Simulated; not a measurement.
# B4As3Pd3Lu, a composed functional: a self-consistent calculation at fixed positions

Program: an electronic-structure code (development build), plane waves with its own PAW datasets. The cell is a stack of two films. It was generated, and needn't be a real material.

## Input

Lengths are in Å, energies in eV and positions fractional. Keys for the starting density, mixing and convergence are left out.

```yaml
crystal:
  lattice:
    - [4.447476, -0.009146, -0.020264]
    - [0.007693, -3.754904, 0.041342]
    - [-0.043107, -0.104545, 9.556029]
  atoms:
    - { symbol: B, position: [0.295367, 0.818983, 0.088287] }
    - { symbol: B, position: [0.797498, 0.325664, 0.268219] }
    - { symbol: B, position: [0.29904, 0.839677, 0.437469] }
    - { symbol: As, position: [0.789638, 0.813726, 0.090703] }
    - { symbol: As, position: [0.304885, 0.337321, 0.266113] }
    - { symbol: As, position: [0.807498, 0.821178, 0.443471] }
    - { symbol: Pd, position: [0.460217, 0.674786, 0.649157] }
    - { symbol: Pd, position: [0.947963, 0.170677, 0.640033] }
    - { symbol: Pd, position: [0.462175, 0.177876, 0.862024] }
    - { symbol: Lu, position: [0.961666, 0.670422, 0.856957] }
    - { symbol: B, position: [0.456828, 0.184945, 0.644728] }
kpoints:
  mp_grid: { grid: [4, 5, 2], shift: [0.0, 0.0, 0.5] }
magnetization:
  spin_polarized: false
scf:
  occupations: { method: fermi_dirac }
  lower_state_search: "off"
hamiltonian:
  pseudopotentials: { kind: paw }
  xc: { exchange: r2scan, correlation: pbesol }
basis:
  ecutwfc: 500
```

## Result

- Free energy: -50970.1984 eV per cell, -4633.6544 eV per atom (its zero depends on the PAW datasets)
- Energy extrapolated to zero smearing: -50970.1355 eV per cell
- Valence electrons: 136
- k-points at the start of the run: 20
- Spin: not polarised

Electrons near each atom are the smooth valence density's integral over a sphere (radii in Å: B 1.15, As 1.40, Pd 1.40, Lu 1.40). The spheres may overlap, only waves up to 11 Å⁻¹ are summed, and the values aren't ionic charges.

| Atom | Electrons |
|---|---|
| B 1 | 2.47 |
| B 2 | 2.48 |
| B 3 | 2.57 |
| As 4 | 14.32 |
| As 5 | 14.09 |
| As 6 | 14.27 |
| Pd 7 | 18.10 |
| Pd 8 | 17.62 |
| Pd 9 | 17.49 |
| Lu 10 | 23.12 |
| B 11 | 3.54 |

Long-wave Fourier components of the smooth valence density, as its integral over the cell times exp(-iG·r), in electrons:

| h k l | d, Å | Re | Im |
|---|---|---|---|
| 0 0 1 | 9.554 | -0.14 | 28.8 |
| 0 0 2 | 4.777 | -12.1 | 3.54 |
| 1 0 0 | 4.447 | 6.09 | 11.8 |
| 1 0 -1 | 4.046 | 5.19 | -2.75 |
| 1 0 1 | 4.018 | 0.52 | 4.09 |
| 0 1 0 | 3.754 | 2.01 | 15.8 |
| 0 1 1 | 3.521 | -6.86 | 4.16 |
| 0 1 -1 | 3.468 | 0.65 | 4.76 |
| 1 0 -2 | 3.270 | 2.73 | 12.4 |
| 1 0 2 | 3.240 | 9.89 | 24.1 |
| 0 0 3 | 3.185 | -6.37 | 13.3 |
| 0 1 2 | 2.984 | 11.7 | 13.2 |
| 0 1 -2 | 2.921 | 13.5 | 24.4 |
| 1 1 0 | 2.875 | -21.6 | 24.0 |

This state isn't known to be the ground state.
